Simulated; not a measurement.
# Sr2Bi2N6, BLYP with spin-orbit coupling: a self-consistent calculation at fixed positions

Program: an electronic-structure code (development build), plane waves with its own PAW datasets. The cell is a known structure type with other elements put in, then strained and with its atoms displaced. It was generated, and needn't be a real material.

## Input

Lengths are in Å, energies in eV and positions fractional. Keys for the starting density, mixing and convergence are left out.

```yaml
crystal:
  lattice:
    - [-0.00979, 4.320271, 4.399913]
    - [4.407374, -0.017871, 4.407995]
    - [4.40849, 4.329469, -0.018988]
  atoms:
    - { symbol: Sr, position: [0.263187, 0.232687, 0.241519] }
    - { symbol: Sr, position: [0.72748, 0.746841, 0.757333] }
    - { symbol: Bi, position: [0.978834, 0.027305, 0.983075] }
    - { symbol: Bi, position: [0.491565, 0.514438, 0.511031] }
    - { symbol: "N", position: [0.778693, 0.249287, 0.221709] }
    - { symbol: "N", position: [0.262414, 0.776238, 0.226384] }
    - { symbol: "N", position: [0.265323, 0.761594, 0.698804] }
    - { symbol: "N", position: [0.746779, 0.250015, 0.745903] }
    - { symbol: "N", position: [0.268375, 0.267939, 0.752645] }
    - { symbol: "N", position: [0.736489, 0.720989, 0.273952] }
kpoints:
  mp_grid: { grid: [4, 4, 4], shift: [0.5, 0.0, 0.0] }
magnetization:
  noncollinear: true
  spin_orbit: true
scf:
  occupations: { method: fermi_dirac, width: 0.0145 }
hamiltonian:
  pseudopotentials: { kind: paw_fr }
  xc: blyp
basis:
  ecutwfc: 420
```

## Result

- Free energy: -34350.6879 eV per cell, -3435.0688 eV per atom (its zero depends on the PAW datasets)
- Energy extrapolated to zero smearing: -34350.6847 eV per cell
- Valence electrons: 80
- k-points at the start of the run: 32
- Spin: spinor wavefunctions, with every site's spin moment under 0.01 μB

Electrons near each atom are the smooth valence density's integral over a sphere (radii in Å: Sr 1.40, Bi 1.40, N 1.02). The spheres may overlap, only waves up to 11 Å⁻¹ are summed, and the values aren't ionic charges.

| Atom | Electrons |
|---|---|
| Sr 1 | 7.96 |
| Sr 2 | 7.94 |
| Bi 3 | 13.08 |
| Bi 4 | 13.49 |
| N 5 | 4.67 |
| N 6 | 4.59 |
| N 7 | 4.79 |
| N 8 | 4.81 |
| N 9 | 4.67 |
| N 10 | 4.71 |

Long-wave Fourier components of the smooth valence density, as its integral over the cell times exp(-iG·r), in electrons:

| h k l | d, Å | Re | Im |
|---|---|---|---|
| 0 0 1 | 5.076 | 0.01 | 1.98 |
| 0 1 0 | 5.074 | 0.32 | -1.02 |
| 1 0 0 | 5.062 | -2.64 | 0.84 |
| 1 1 1 | 5.047 | -2.64 | 2.13 |
| 1 1 0 | 4.413 | 16.8 | -4.65 |
| 0 1 1 | 4.413 | 16.7 | -5.47 |
| 1 0 1 | 4.334 | 16.2 | 1.48 |
| 1 0 -1 | 3.124 | 19.1 | 2.86 |
| 1 2 1 | 3.117 | 18.6 | -1.64 |
| 0 1 -1 | 3.102 | 18.4 | -3.42 |
| 1 -1 0 | 3.095 | 18.0 | 3.19 |
| 1 1 2 | 3.089 | 18.5 | -2.76 |
| 2 1 1 | 3.083 | 18.5 | 2.89 |
| 1 1 -1 | 2.663 | 1.65 | -1.25 |

A later search on this cell and these settings reached a state 8.6 meV per atom lower, so the state above isn't the ground state.
